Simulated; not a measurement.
# Pb2Ge2Br2O4, a composed functional: a self-consistent calculation at fixed positions

Program: an electronic-structure code (development build), plane waves with its own PAW datasets. The cell is a known structure type with other elements put in, at an estimated volume. It was generated, and needn't be a real material.

## Input

Lengths are in Å, energies in eV and positions fractional. Keys for the starting density, mixing and convergence are left out.

```yaml
crystal:
  lattice:
    - [-5.465853, 0.0, 0.0]
    - [0.0, -5.415342, 0.0]
    - [2.732926, 0.0, 6.034585]
  atoms:
    - { symbol: Pb, position: [0.385, 0.75, 0.77] }
    - { symbol: Pb, position: [0.615, 0.25, 0.23] }
    - { symbol: Ge, position: [0.09, 0.75, 0.18] }
    - { symbol: Ge, position: [0.91, 0.25, 0.82] }
    - { symbol: Br, position: [0.75, 0.75, 0.5] }
    - { symbol: Br, position: [0.25, 0.25, 0.5] }
    - { symbol: O, position: [0.75, 0.0, 0.0] }
    - { symbol: O, position: [0.25, 0.5, 0.0] }
    - { symbol: O, position: [0.25, 0.0, 0.0] }
    - { symbol: O, position: [0.75, 0.5, 0.0] }
kpoints:
  mp_grid: { grid: [4, 4, 3], shift: [0.5, 0.5, 0.5] }
magnetization:
  spin_polarized: false
scf:
  occupations: { method: fermi_dirac }
  lower_state_search: "off"
hamiltonian:
  pseudopotentials: { kind: paw }
  xc: { exchange: { rpw86: 0.35, slater: 0.65 }, correlation: lyp }
basis:
  ecutwfc: 420
```

## Result

- Free energy: -39432.0638 eV per cell, -3943.2064 eV per atom (its zero depends on the PAW datasets)
- Energy extrapolated to zero smearing: -39431.9947 eV per cell
- Valence electrons: 94
- k-points at the start of the run: 12
- Spin: not polarised

Electrons near each atom are the smooth valence density's integral over a sphere (radii in Å: Pb 1.40, Ge 1.40, Br 1.40, O 0.95). The spheres may overlap, only waves up to 11 Å⁻¹ are summed, and the values aren't ionic charges.

| Atom | Electrons |
|---|---|
| Pb 1 | 11.90 |
| Pb 2 | 11.90 |
| Ge 3 | 12.59 |
| Ge 4 | 12.59 |
| Br 5 | 6.02 |
| Br 6 | 6.02 |
| O 7 | 5.54 |
| O 8 | 5.54 |
| O 9 | 5.54 |
| O 10 | 5.54 |

Long-wave Fourier components of the smooth valence density, as its integral over the cell times exp(-iG·r), in electrons:

| h k l | d, Å | Re | Im |
|---|---|---|---|
| 0 0 1 | 6.035 | 24.6 | 0.00 |
| 1 0 0 | 4.979 | 3.84 | 0.00 |
| 1 0 -1 | 4.979 | 3.84 | 0.00 |
| 0 1 1 | 4.030 | 1.03 | 0.00 |
| 0 1 -1 | 4.030 | -1.03 | 0.00 |
| 1 1 0 | 3.665 | 15.4 | 0.00 |
| 1 1 -1 | 3.665 | -15.4 | 0.00 |
| 1 -1 0 | 3.665 | -15.4 | 0.00 |
| 1 -1 -1 | 3.665 | 15.4 | 0.00 |
| 1 0 1 | 3.240 | 6.45 | 0.00 |
| 1 0 -2 | 3.240 | 6.45 | 0.00 |
| 0 0 2 | 3.017 | -3.17 | 0.00 |
| 1 1 1 | 2.780 | 34.3 | 0.00 |
| 1 1 -2 | 2.780 | -34.3 | 0.00 |

This state isn't known to be the ground state.
